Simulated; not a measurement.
# ScBr3, PBE: a self-consistent calculation at fixed positions

Program: an electronic-structure code (development build), plane waves with its own PAW datasets. The system is an isolated atom, molecule or cluster in a periodic box.

## Input

Lengths are in Å, energies in eV and positions fractional. Keys for the starting density, mixing and convergence are left out.

```yaml
crystal:
  lattice:
    - [10.572959, 0.0, 0.0]
    - [0.0, 12.173742, 0.0]
    - [0.0, 0.0, 12.020327]
  atoms:
    - { symbol: Sc, position: [0.468823466, 0.445747974, 0.485205484] }
    - { symbol: Br, position: [0.633183938, 0.318581662, 0.322647712] }
    - { symbol: Br, position: [0.409098499, 0.681418338, 0.439439713] }
    - { symbol: Br, position: [0.366816062, 0.334680032, 0.677352288] }
kpoints:
  mp_grid: { grid: [1, 1, 1], shift: [0.0, 0.0, 0.0] }
magnetization:
  spin_polarized: false
scf:
  occupations: { method: gaussian, width: 0.0401 }
  lower_state_search: "off"
hamiltonian:
  pseudopotentials: { kind: paw }
  xc: pbe
basis:
  ecutwfc: 420
```

## Result

- Free energy: -10487.8179 eV per cell, -2621.9545 eV per atom (its zero depends on the PAW datasets)
- Energy extrapolated to zero smearing: -10487.8179 eV per cell
- Valence electrons: 32
- k-points at the start of the run: 1
- Spin: not polarised

Electrons near each atom are the smooth valence density's integral over a sphere (radii in Å: Sc 1.40, Br 1.40). The spheres may overlap, only waves up to 11 Å⁻¹ are summed, and the values aren't ionic charges.

| Atom | Electrons |
|---|---|
| Sc 1 | 9.01 |
| Br 2 | 5.91 |
| Br 3 | 5.92 |
| Br 4 | 5.93 |

Long-wave Fourier components of the smooth valence density, as its integral over the cell times exp(-iG·r), in electrons:

| h k l | d, Å | Re | Im |
|---|---|---|---|
| 0 1 0 | 12.174 | -18.5 | -9.15 |
| 0 0 1 | 12.020 | -22.2 | -3.47 |
| 1 0 0 | 10.573 | -24.2 | -5.50 |
| 0 1 1 | 8.553 | 15.6 | 4.13 |
| 0 1 -1 | 8.553 | 12.4 | 1.43 |
| 1 1 0 | 7.983 | 17.6 | 9.37 |
| 1 -1 0 | 7.983 | 12.1 | -2.16 |
| 1 0 1 | 7.939 | 24.9 | 7.86 |
| 1 0 -1 | 7.939 | 10.8 | 2.12 |
| 1 1 1 | 6.650 | -18.5 | -14.3 |
| 1 1 -1 | 6.650 | -9.78 | 4.34 |
| 1 -1 1 | 6.650 | -11.5 | 5.51 |
| 1 -1 -1 | 6.650 | -7.73 | -8.04 |
| 0 2 0 | 6.087 | -3.46 | 10.5 |

This state isn't known to be the ground state.
